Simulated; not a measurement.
# MnNaO4, B3LYP: a self-consistent calculation at fixed positions

Program: an electronic-structure code (development build), plane waves with its own PAW datasets. The cell is a known structure type with other elements put in, at an estimated volume. It was generated, and needn't be a real material.

## Input

Lengths are in Å, energies in eV and positions fractional. Keys for the starting density, mixing and convergence are left out.

```yaml
crystal:
  lattice:
    - [1.859684, 3.221062, 0.0]
    - [-1.859684, 3.221062, 0.0]
    - [0.0, -2.147375, 5.537351]
  atoms:
    - { symbol: Mn, position: [0.0, 0.0, 0.0], spin: 4.5 }
    - { symbol: Na, position: [0.5, 0.5, 0.5] }
    - { symbol: O, position: [0.1069, 0.1069, 0.3207] }
    - { symbol: O, position: [0.8931, 0.8931, 0.6793] }
    - { symbol: O, position: [0.3488, 0.3488, 0.0464] }
    - { symbol: O, position: [0.6512, 0.6512, 0.9536] }
kpoints:
  mp_grid: { grid: [6, 6, 3], shift: [0, 0, 0] }
magnetization:
  spin_polarized: true
scf:
  occupations: { method: fermi_dirac }
hamiltonian:
  pseudopotentials: { kind: paw }
  xc: b3lyp
basis:
  ecutwfc: 420
```

## Result

- Free energy: -7665.6199 eV per cell, -1277.6033 eV per atom (its zero depends on the PAW datasets)
- Energy extrapolated to zero smearing: -7665.6164 eV per cell
- Valence electrons: 48
- k-points at the start of the run: 34
- Spin: collinear
- Total spin moment of the cell: about 0.0 μB

Electrons near each atom are the smooth valence density's integral over a sphere (radii in Å: Mn 1.40, Na 1.40, O 0.95). The spheres may overlap, only waves up to 11 Å⁻¹ are summed, and the values aren't ionic charges. The spin moments are the program's own, from other spheres that don't overlap.

| Atom | Electrons | Spin moment, μB |
|---|---|---|
| Mn 1 | 15.37 | 2.71 |
| Na 2 | 8.44 | 0.00 |
| O 3 | 5.52 | -0.65 |
| O 4 | 5.52 | -0.65 |
| O 5 | 5.47 | -0.81 |
| O 6 | 5.47 | -0.81 |

Long-wave Fourier components of the smooth valence density, as the integral over the cell of the density times exp(-iG·r), in electrons:

| h k l | d, Å | Re | Im |
|---|---|---|---|
| 0 0 1 | 5.537 | 10.8 | 0.00 |
| 0 1 0 | 3.162 | 5.47 | -0.09 |
| 1 1 -1 | 3.162 | 5.45 | 0.00 |
| 1 0 0 | 3.162 | 5.47 | 0.09 |
| 0 1 -1 | 3.003 | 16.0 | 0.15 |
| 1 1 0 | 3.003 | 16.0 | 0.00 |
| 1 0 -1 | 3.003 | 16.0 | -0.15 |
| 0 0 2 | 2.769 | 17.6 | 0.00 |
| 0 1 1 | 2.545 | 2.19 | -0.06 |
| 1 0 1 | 2.545 | 2.19 | 0.06 |
| 1 1 -2 | 2.545 | 2.21 | 0.00 |
| 0 1 -2 | 2.313 | -4.55 | -0.05 |
| 1 1 1 | 2.313 | -4.55 | 0.00 |
| 1 0 -2 | 2.313 | -4.55 | 0.05 |

This state isn't known to be the ground state.
